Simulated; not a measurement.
# CHf, ωPBEh: a self-consistent calculation at fixed positions

Program: an electronic-structure code (development build), plane waves with its own PAW datasets. The cell matches entry 9008641 of the Crystallography Open Database, at 1.112 times its volume per atom.

## Input

Lengths are in Å, energies in eV and positions fractional. Keys for the starting density, mixing and convergence are left out.

```yaml
crystal:
  lattice:
    - [0.0, 2.309018, 2.309018]
    - [2.309018, 0.0, 2.309018]
    - [2.309018, 2.309018, 0.0]
  atoms:
    - { symbol: C, position: [0.0, 0.0, 0.0] }
    - { symbol: Hf, position: [0.5, 0.5, 0.5] }
kpoints:
  mp_grid: { grid: [4, 4, 4], shift: [0, 0, 0] }
magnetization:
  spin_polarized: false
scf:
  occupations: { method: fermi_dirac, width: 0.1436 }
hamiltonian:
  pseudopotentials: { kind: paw }
  xc: wpbeh
basis:
  ecutwfc: 420
```

## Result

The hybrid ran on the mesh above. Its free energy and density were then corrected to a 7×7×7 mesh, by adding the change that a PBE run showed between the two meshes.

- Free energy: -15965.2438 eV per cell, -7982.6219 eV per atom (its zero depends on the PAW datasets)
- Valence electrons: 30
- k-points at the start of the run: 8
- Spin: not polarised

Electrons near each atom are the smooth valence density's integral over a sphere (radii in Å: C 1.06, Hf 1.40). The spheres may overlap, only waves up to 11 Å⁻¹ are summed, and the values aren't ionic charges.

| Atom | Electrons |
|---|---|
| C 1 | 3.96 |
| Hf 2 | 24.27 |

Long-wave Fourier components of the smooth valence density, as its integral over the cell times exp(-iG·r), in electrons:

| h k l | d, Å | Re | Im |
|---|---|---|---|
| 0 0 1 | 2.666 | -13.8 | 0.00 |
| 0 1 0 | 2.666 | -13.8 | 0.00 |
| 1 0 0 | 2.666 | -13.8 | 0.00 |
| 1 1 1 | 2.666 | -13.8 | 0.00 |
| 0 1 1 | 2.309 | 15.8 | 0.00 |
| 1 0 1 | 2.309 | 15.8 | 0.00 |
| 1 1 0 | 2.309 | 15.8 | 0.00 |
| 0 1 -1 | 1.633 | 9.72 | 0.00 |
| 1 0 -1 | 1.633 | 9.72 | 0.00 |
| 1 1 2 | 1.633 | 9.72 | 0.00 |
| 1 2 1 | 1.633 | 9.72 | 0.00 |
| 1 -1 0 | 1.633 | 9.72 | 0.00 |
| 2 1 1 | 1.633 | 9.72 | 0.00 |
| 0 1 2 | 1.392 | -6.44 | 0.00 |

This state isn't known to be the ground state.
